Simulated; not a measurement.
# NaZnNd2F11, r2SCAN: a self-consistent calculation at fixed positions

Program: an electronic-structure code (development build), plane waves with its own PAW datasets. The cell is a known structure type with other elements put in, at an estimated volume. It was generated, and needn't be a real material.

## Input

Lengths are in Å, energies in eV and positions fractional. Keys for the starting density, mixing and convergence are left out.

```yaml
crystal:
  lattice:
    - [4.647751, 3.447833, 0.0]
    - [4.647751, -3.447833, 0.0]
    - [3.50855, 0.0, -7.136597]
  atoms:
    - { symbol: Na, position: [0.0, 0.0, 0.0] }
    - { symbol: Zn, position: [0.0, 0.0, 0.5] }
    - { symbol: Nd, position: [0.50534, 0.50534, 0.76385], spin: 3.0 }
    - { symbol: Nd, position: [0.49466, 0.49466, 0.23615], spin: -3.0 }
    - { symbol: F, position: [0.5, 0.5, 0.5] }
    - { symbol: F, position: [0.3293, 0.6707, 0.0] }
    - { symbol: F, position: [0.6707, 0.3293, 0.0] }
    - { symbol: F, position: [0.2472, 0.2472, 0.3502] }
    - { symbol: F, position: [0.7528, 0.7528, 0.6498] }
    - { symbol: F, position: [0.267, 0.267, 0.8911] }
    - { symbol: F, position: [0.733, 0.733, 0.1089] }
    - { symbol: F, position: [0.222, 0.8098, 0.6862] }
    - { symbol: F, position: [0.1902, 0.778, 0.3138] }
    - { symbol: F, position: [0.778, 0.1902, 0.3138] }
    - { symbol: F, position: [0.8098, 0.222, 0.6862] }
kpoints:
  mp_grid: { grid: [4, 4, 3], shift: [0.5, 0.5, 0.5] }
magnetization:
  spin_polarized: true
scf:
  occupations: { method: fermi_dirac }
hamiltonian:
  pseudopotentials: { kind: paw }
  xc: r2scan
basis:
  ecutwfc: 500
```

## Result

- Free energy: -28428.5583 eV per cell, -1895.2372 eV per atom (its zero depends on the PAW datasets)
- Energy extrapolated to zero smearing: -28428.5567 eV per cell
- Valence electrons: 126
- k-points at the start of the run: 16
- Spin: collinear
- Total spin moment of the cell: about 0.0 μB

Electrons near each atom are the smooth valence density's integral over a sphere (radii in Å: Na 1.40, Zn 1.40, Nd 1.40, F 0.96). The spheres may overlap, only waves up to 11 Å⁻¹ are summed, and the values aren't ionic charges. The spin moments are the program's own, from other spheres that don't overlap.

| Atom | Electrons | Spin moment, μB |
|---|---|---|
| Na 1 | 8.32 | 0.00 |
| Zn 2 | 11.14 | 0.00 |
| Nd 3 | 11.97 | 2.05 |
| Nd 4 | 11.97 | -2.05 |
| F 5 | 6.81 | 0.00 |
| F 6 | 6.80 | 0.00 |
| F 7 | 6.80 | 0.00 |
| F 8 | 6.74 | 0.06 |
| F 9 | 6.74 | -0.06 |
| F 10 | 6.74 | -0.08 |
| F 11 | 6.74 | 0.08 |
| F 12 | 6.75 | -0.02 |
| F 13 | 6.75 | 0.02 |
| F 14 | 6.75 | 0.02 |
| F 15 | 6.75 | -0.02 |

Long-wave Fourier components of the smooth valence density, as its integral over the cell times exp(-iG·r), in electrons:

| h k l | d, Å | Re | Im |
|---|---|---|---|
| 0 0 1 | 7.137 | -1.85 | 0.00 |
| 1 0 0 | 5.315 | -9.41 | 0.00 |
| 0 1 0 | 5.315 | -9.41 | 0.00 |
| 0 1 1 | 4.987 | -10.0 | 0.00 |
| 1 0 1 | 4.987 | -10.0 | 0.00 |
| 1 1 1 | 4.590 | -2.28 | 0.00 |
| 1 1 0 | 4.171 | 53.2 | 0.00 |
| 0 1 -1 | 3.784 | -4.75 | 0.00 |
| 1 0 -1 | 3.784 | -4.75 | 0.00 |
| 1 1 2 | 3.610 | -1.63 | 0.00 |
| 0 0 2 | 3.568 | 0.88 | 0.00 |
| 1 -1 0 | 3.448 | 33.7 | 0.00 |
| 1 0 2 | 3.444 | 36.3 | 0.00 |
| 0 1 2 | 3.444 | 36.3 | 0.00 |

This state isn't known to be the ground state. An open f shell has many self-consistent states, and a run often ends in a higher one.
